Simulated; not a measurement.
# Sc4Au3Bi, PBE: a self-consistent calculation at fixed positions

Program: an electronic-structure code (development build), plane waves with its own PAW datasets. The cell is a crystal's, with a point defect. It was generated, and needn't be a real material.

## Input

Lengths are in Å, energies in eV and positions fractional. Keys for the starting density, mixing and convergence are left out.

```yaml
crystal:
  lattice:
    - [3.498377, 0.00244, -3.49498]
    - [0.004623, 6.975476, -0.000256]
    - [3.495148, 0.002184, 3.491751]
  atoms:
    - { symbol: Sc, position: [0.994279, 0.229469, 0.538689] }
    - { symbol: Sc, position: [0.041839, 0.733842, 0.512755] }
    - { symbol: Sc, position: [0.536292, 0.252576, 0.940601] }
    - { symbol: Sc, position: [0.481012, 0.748499, 0.013739] }
    - { symbol: Au, position: [0.991456, 0.981761, 0.040342] }
    - { symbol: Au, position: [0.030376, 0.490483, 0.027806] }
    - { symbol: Bi, position: [0.47971, 0.997828, 0.491278] }
    - { symbol: Au, position: [0.509371, 0.504307, 0.4847] }
kpoints:
  mp_grid: { grid: [4, 3, 4], shift: [0.5, 0.0, 0.0] }
magnetization:
  spin_polarized: false
scf:
  occupations: { method: methfessel_paxton, width: 0.0222 }
  lower_state_search: "off"
hamiltonian:
  pseudopotentials: { kind: paw }
  xc: pbe
basis:
  ecutwfc: 420
```

## Result

- Free energy: -60392.5966 eV per cell, -7549.0746 eV per atom (its zero depends on the PAW datasets)
- Energy extrapolated to zero smearing: -60392.5965 eV per cell
- Valence electrons: 116
- k-points at the start of the run: 24
- Spin: not polarised

Electrons near each atom are the smooth valence density's integral over a sphere (radii in Å: Sc 1.40, Au 1.40, Bi 1.40). The spheres may overlap, only waves up to 11 Å⁻¹ are summed, and the values aren't ionic charges.

| Atom | Electrons |
|---|---|
| Sc 1 | 9.49 |
| Sc 2 | 9.50 |
| Sc 3 | 9.50 |
| Sc 4 | 9.49 |
| Au 5 | 17.88 |
| Au 6 | 17.83 |
| Bi 7 | 13.11 |
| Au 8 | 17.87 |

Long-wave Fourier components of the smooth valence density, as its integral over the cell times exp(-iG·r), in electrons:

| h k l | d, Å | Re | Im |
|---|---|---|---|
| 0 1 0 | 6.976 | -4.28 | 1.61 |
| 1 0 0 | 4.945 | 4.06 | -3.70 |
| 0 0 1 | 4.941 | 3.25 | -3.65 |
| 1 1 0 | 4.036 | 9.59 | 1.47 |
| 0 1 1 | 4.033 | 8.53 | 0.38 |
| 1 -1 0 | 4.032 | 0.03 | 1.70 |
| 0 1 -1 | 4.030 | -1.73 | 0.63 |
| 1 0 1 | 3.497 | 19.9 | -2.61 |
| 1 0 -1 | 3.493 | 21.6 | 4.35 |
| 0 2 0 | 3.488 | 20.5 | 0.96 |
| 1 1 1 | 3.128 | -5.15 | 4.26 |
| 1 -1 1 | 3.124 | -1.87 | 1.69 |
| 1 1 -1 | 3.124 | -2.70 | 5.80 |
| 1 -1 -1 | 3.123 | -6.04 | 6.08 |

This state isn't known to be the ground state.
